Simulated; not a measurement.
# Ru2Ge8Mg2, PBE: a self-consistent calculation at fixed positions

Program: an electronic-structure code (development build), plane waves with its own PAW datasets. The cell is a known structure type with other elements put in, then strained and with its atoms displaced. It was generated, and needn't be a real material.

## Input

Lengths are in Å, energies in eV and positions fractional. Keys for the starting density, mixing and convergence are left out.

```yaml
crystal:
  lattice:
    - [-0.003758, 6.036952, 0.163337]
    - [6.358901, -0.003758, 0.062159]
    - [3.126067, 2.881257, -4.959303]
  atoms:
    - { symbol: Ru, position: [0.269199, 0.213972, 0.55149] }
    - { symbol: Ru, position: [0.706348, 0.748111, 0.509614] }
    - { symbol: Ge, position: [0.73887, 0.543959, 0.236269] }
    - { symbol: Ge, position: [0.450366, 0.008111, 0.371131] }
    - { symbol: Ge, position: [0.986199, 0.175263, 0.312077] }
    - { symbol: Ge, position: [0.161622, 0.681076, 0.326234] }
    - { symbol: Ge, position: [0.753845, 0.281511, 0.715093] }
    - { symbol: Ge, position: [0.989358, 0.812799, 0.67677] }
    - { symbol: Ge, position: [0.497576, 0.944128, 0.734972] }
    - { symbol: Ge, position: [0.26687, 0.460953, 0.707931] }
    - { symbol: Mg, position: [0.952932, 0.998157, 0.018097] }
    - { symbol: Mg, position: [0.509921, 0.506113, 0.984264] }
kpoints:
  mp_grid: { grid: [4, 4, 4], shift: [0.0, 0.0, 0.0] }
magnetization:
  spin_polarized: false
scf:
  occupations: { method: fermi_dirac }
  lower_state_search: "off"
hamiltonian:
  pseudopotentials: { kind: paw }
  xc: pbe
basis:
  ecutwfc: 420
```

## Result

- Free energy: -49961.7322 eV per cell, -4163.4777 eV per atom (its zero depends on the PAW datasets)
- Energy extrapolated to zero smearing: -49961.6595 eV per cell
- Valence electrons: 164
- k-points at the start of the run: 36
- Spin: not polarised

Electrons near each atom are the smooth valence density's integral over a sphere (radii in Å: Ru 1.40, Ge 1.40, Mg 1.40). The spheres may overlap, only waves up to 11 Å⁻¹ are summed, and the values aren't ionic charges.

| Atom | Electrons |
|---|---|
| Ru 1 | 15.78 |
| Ru 2 | 15.78 |
| Ge 3 | 12.98 |
| Ge 4 | 13.64 |
| Ge 5 | 13.06 |
| Ge 6 | 12.99 |
| Ge 7 | 12.97 |
| Ge 8 | 13.28 |
| Ge 9 | 13.44 |
| Ge 10 | 13.28 |
| Mg 11 | 9.44 |
| Mg 12 | 9.35 |

Long-wave Fourier components of the smooth valence density, as its integral over the cell times exp(-iG·r), in electrons:

| h k l | d, Å | Re | Im |
|---|---|---|---|
| 0 1 0 | 5.434 | 5.70 | 4.21 |
| 0 1 1 | 5.338 | -5.16 | 0.44 |
| 1 0 0 | 5.309 | -0.61 | 2.47 |
| 0 0 1 | 5.066 | -38.3 | 8.53 |
| 1 0 1 | 5.064 | 5.34 | -1.43 |
| 1 -1 0 | 4.380 | 12.9 | -2.23 |
| 1 1 1 | 4.371 | 12.3 | -3.67 |
| 1 1 0 | 3.399 | -5.22 | -1.63 |
| 1 -1 -1 | 3.355 | 11.0 | 2.13 |
| 1 -1 1 | 3.272 | -0.88 | 3.53 |
| 1 1 2 | 3.226 | 1.67 | 1.87 |
| 0 2 1 | 3.179 | -4.92 | -2.24 |
| 1 0 -1 | 3.017 | -2.47 | 18.7 |
| 2 0 1 | 3.015 | 14.6 | -0.97 |

This state isn't known to be the ground state.
